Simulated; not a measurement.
# NiCa2N2, PBEsol: a self-consistent calculation at fixed positions

Program: an electronic-structure code (development build), plane waves with its own PAW datasets. The cell is strained, with displaced atoms. It was generated, and needn't be a real material.

## Input

Lengths are in Å, energies in eV and positions fractional. Keys for the starting density, mixing and convergence are left out.

```yaml
crystal:
  lattice:
    - [0.044728, 3.484507, 0.073294]
    - [3.512728, 0.044728, -0.040198]
    - [1.847343, 1.63951, -5.770701]
  atoms:
    - { symbol: Ni, position: [0.982618, 0.00251, 0.00225] }
    - { symbol: Ca, position: [0.321925, 0.356315, 0.302194] }
    - { symbol: Ca, position: [0.637841, 0.663255, 0.692899] }
    - { symbol: "N", position: [0.144893, 0.156687, 0.708263] }
    - { symbol: "N", position: [0.844247, 0.852527, 0.280817] }
kpoints:
  mp_grid: { grid: [5, 5, 3], shift: [0.5, 0.0, 0.5] }
magnetization:
  spin_polarized: false
scf:
  occupations: { method: fermi_dirac }
  lower_state_search: "off"
hamiltonian:
  pseudopotentials: { kind: paw }
  xc: pbesol
basis:
  ecutwfc: 420
```

## Result

- Free energy: -10152.6716 eV per cell, -2030.5343 eV per atom (its zero depends on the PAW datasets)
- Energy extrapolated to zero smearing: -10152.6078 eV per cell
- Valence electrons: 48
- k-points at the start of the run: 38
- Spin: not polarised

Electrons near each atom are the smooth valence density's integral over a sphere (radii in Å: Ni 1.38, Ca 1.40, N 1.02). The spheres may overlap, only waves up to 11 Å⁻¹ are summed, and the values aren't ionic charges.

| Atom | Electrons |
|---|---|
| Ni 1 | 19.06 |
| Ca 2 | 8.71 |
| Ca 3 | 8.69 |
| N 4 | 4.91 |
| N 5 | 5.04 |

Long-wave Fourier components of the smooth valence density, as its integral over the cell times exp(-iG·r), in electrons:

| h k l | d, Å | Re | Im |
|---|---|---|---|
| 0 0 1 | 5.782 | 8.85 | -0.38 |
| 0 1 1 | 3.382 | 12.1 | -0.06 |
| 1 0 0 | 3.374 | 11.9 | 0.84 |
| 0 1 0 | 3.337 | 11.5 | 0.08 |
| 1 0 1 | 3.295 | 11.6 | 0.64 |
| 0 0 2 | 2.891 | -1.16 | -1.08 |
| 1 0 -1 | 2.641 | 16.7 | 2.66 |
| 0 1 2 | 2.627 | 16.9 | -1.07 |
| 0 1 -1 | 2.565 | 16.4 | -0.40 |
| 1 0 2 | 2.530 | 16.3 | 1.91 |
| 1 1 1 | 2.505 | 27.4 | 1.95 |
| 1 -1 0 | 2.440 | 26.5 | 3.56 |
| 1 1 0 | 2.310 | 6.48 | 0.87 |
| 1 1 2 | 2.287 | 8.19 | 0.44 |

This state isn't known to be the ground state.
